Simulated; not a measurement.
# Tl4Mo2O8, a composed functional: a self-consistent calculation at fixed positions

Program: an electronic-structure code (development build), plane waves with its own PAW datasets. The cell is strained, with displaced atoms. It was generated, and needn't be a real material.

## Input

Lengths are in Å, energies in eV and positions fractional. Keys for the starting density, mixing and convergence are left out.

```yaml
crystal:
  lattice:
    - [6.37172, 0.00555, -0.100752]
    - [-3.181054, 5.477308, 0.149734]
    - [-0.130289, 0.148364, 8.28563]
  atoms:
    - { symbol: Tl, position: [0.00151, 0.994413, 0.997038] }
    - { symbol: Tl, position: [0.999775, 0.008627, 0.50077] }
    - { symbol: Tl, position: [0.67884, 0.34717, 0.1727] }
    - { symbol: Tl, position: [0.334639, 0.654821, 0.827689] }
    - { symbol: Mo, position: [0.663557, 0.323621, 0.678605] }
    - { symbol: Mo, position: [0.341439, 0.683885, 0.300176] }
    - { symbol: O, position: [0.662965, 0.328114, 0.470466] }
    - { symbol: O, position: [0.342045, 0.666875, 0.527178] }
    - { symbol: O, position: [0.177261, 0.821315, 0.242239] }
    - { symbol: O, position: [0.171246, 0.359614, 0.23929] }
    - { symbol: O, position: [0.636736, 0.826014, 0.250315] }
    - { symbol: O, position: [0.817023, 0.182553, 0.763906] }
    - { symbol: O, position: [0.366151, 0.185646, 0.763867] }
    - { symbol: O, position: [0.819503, 0.626617, 0.766413] }
kpoints:
  mp_grid: { grid: [3, 4, 2], shift: [0.5, 0.5, 0.0] }
magnetization:
  spin_polarized: false
scf:
  occupations: { method: gaussian, width: 0.0144 }
  lower_state_search: "off"
hamiltonian:
  pseudopotentials: { kind: paw }
  xc: { exchange: { b88: 0.4, rpw86: 0.6 }, correlation: lda }
basis:
  ecutwfc: 420
```

## Result

- Free energy: -61132.8398 eV per cell, -4366.6314 eV per atom (its zero depends on the PAW datasets)
- Energy extrapolated to zero smearing: -61132.8398 eV per cell
- Valence electrons: 128
- k-points at the start of the run: 12
- Spin: not polarised

Electrons near each atom are the smooth valence density's integral over a sphere (radii in Å: Tl 1.40, Mo 1.40, O 0.95). The spheres may overlap, only waves up to 11 Å⁻¹ are summed, and the values aren't ionic charges.

| Atom | Electrons |
|---|---|
| Tl 1 | 11.14 |
| Tl 2 | 11.10 |
| Tl 3 | 11.12 |
| Tl 4 | 11.11 |
| Mo 5 | 14.39 |
| Mo 6 | 14.39 |
| O 7 | 5.79 |
| O 8 | 5.64 |
| O 9 | 5.80 |
| O 10 | 5.64 |
| O 11 | 5.83 |
| O 12 | 5.76 |
| O 13 | 5.70 |
| O 14 | 5.66 |

Long-wave Fourier components of the smooth valence density, as its integral over the cell times exp(-iG·r), in electrons:

| h k l | d, Å | Re | Im |
|---|---|---|---|
| 0 0 1 | 8.278 | -7.67 | -0.45 |
| 1 0 0 | 5.513 | -4.24 | 0.87 |
| 1 -1 0 | 5.500 | -4.74 | 0.38 |
| 0 1 0 | 5.477 | -3.90 | -0.56 |
| 1 -1 -1 | 4.680 | -5.86 | -1.53 |
| 0 1 1 | 4.646 | 16.3 | 0.80 |
| 1 0 -1 | 4.608 | 16.9 | -0.67 |
| 1 0 1 | 4.569 | -5.00 | -1.50 |
| 0 1 -1 | 4.494 | -9.77 | 2.11 |
| 1 -1 1 | 4.488 | 16.1 | 0.72 |
| 0 0 2 | 4.139 | -27.2 | 0.29 |
| 1 -1 -2 | 3.382 | 37.2 | -2.40 |
| 0 1 2 | 3.361 | 1.95 | 0.11 |
| 1 0 -2 | 3.325 | 2.82 | 0.74 |

This state isn't known to be the ground state.
